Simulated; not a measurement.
# La2Rh2Si4, a composed functional: a self-consistent calculation at fixed positions

Program: an electronic-structure code (development build), plane waves with its own PAW datasets. The cell is a known structure type with other elements put in, at an estimated volume. It was generated, and needn't be a real material.

## Input

Lengths are in Å, energies in eV and positions fractional. Keys for the starting density, mixing and convergence are left out.

```yaml
crystal:
  lattice:
    - [4.30914, 0.0, 0.0]
    - [2.15457, -8.40021, 0.0]
    - [0.0, 0.0, -4.258893]
  atoms:
    - { symbol: La, position: [0.107, 0.786, 0.75] }
    - { symbol: La, position: [0.893, 0.214, 0.25] }
    - { symbol: Rh, position: [0.316, 0.368, 0.75] }
    - { symbol: Rh, position: [0.684, 0.632, 0.25] }
    - { symbol: Si, position: [0.749, 0.502, 0.75] }
    - { symbol: Si, position: [0.251, 0.498, 0.25] }
    - { symbol: Si, position: [0.457, 0.086, 0.75] }
    - { symbol: Si, position: [0.543, 0.914, 0.25] }
kpoints:
  mp_grid: { grid: [4, 2, 4], shift: [0.0, 0.0, 0.5] }
magnetization:
  spin_polarized: false
scf:
  occupations: { method: fermi_dirac, width: 0.0711 }
  lower_state_search: "off"
hamiltonian:
  pseudopotentials: { kind: paw }
  xc: { exchange: b88, correlation: pbe }
basis:
  ecutwfc: 420
```

## Result

- Free energy: -27950.8082 eV per cell, -3493.8510 eV per atom (its zero depends on the PAW datasets)
- Energy extrapolated to zero smearing: -27950.7743 eV per cell
- Valence electrons: 72
- k-points at the start of the run: 12
- Spin: not polarised

Electrons near each atom are the smooth valence density's integral over a sphere (radii in Å: La 1.40, Rh 1.40, Si 1.40). The spheres may overlap, only waves up to 11 Å⁻¹ are summed, and the values aren't ionic charges.

| Atom | Electrons |
|---|---|
| La 1 | 8.24 |
| La 2 | 8.24 |
| Rh 3 | 16.67 |
| Rh 4 | 16.67 |
| Si 5 | 3.72 |
| Si 6 | 3.72 |
| Si 7 | 3.41 |
| Si 8 | 3.41 |

Long-wave Fourier components of the smooth valence density, as the integral over the cell of the density times exp(-iG·r), in electrons:

| h k l | d, Å | Re | Im |
|---|---|---|---|
| 0 1 0 | 8.400 | -18.3 | 0.00 |
| 0 2 0 | 4.200 | -7.57 | 0.00 |
| 1 0 0 | 4.174 | -4.94 | 0.00 |
| 1 1 0 | 4.174 | -4.95 | 0.00 |
| 0 1 1 | 3.799 | 9.59 | 0.00 |
| 0 1 -1 | 3.799 | -9.59 | 0.00 |
| 1 2 0 | 3.415 | 16.3 | 0.00 |
| 1 -1 0 | 3.415 | 16.3 | 0.00 |
| 0 2 1 | 2.990 | -22.8 | 0.00 |
| 0 2 -1 | 2.990 | 22.8 | 0.00 |
| 1 0 1 | 2.981 | 22.9 | 0.00 |
| 1 0 -1 | 2.981 | -22.9 | 0.00 |
| 1 1 1 | 2.981 | -22.9 | 0.00 |
| 1 1 -1 | 2.981 | 22.9 | 0.00 |

This state isn't known to be the ground state.
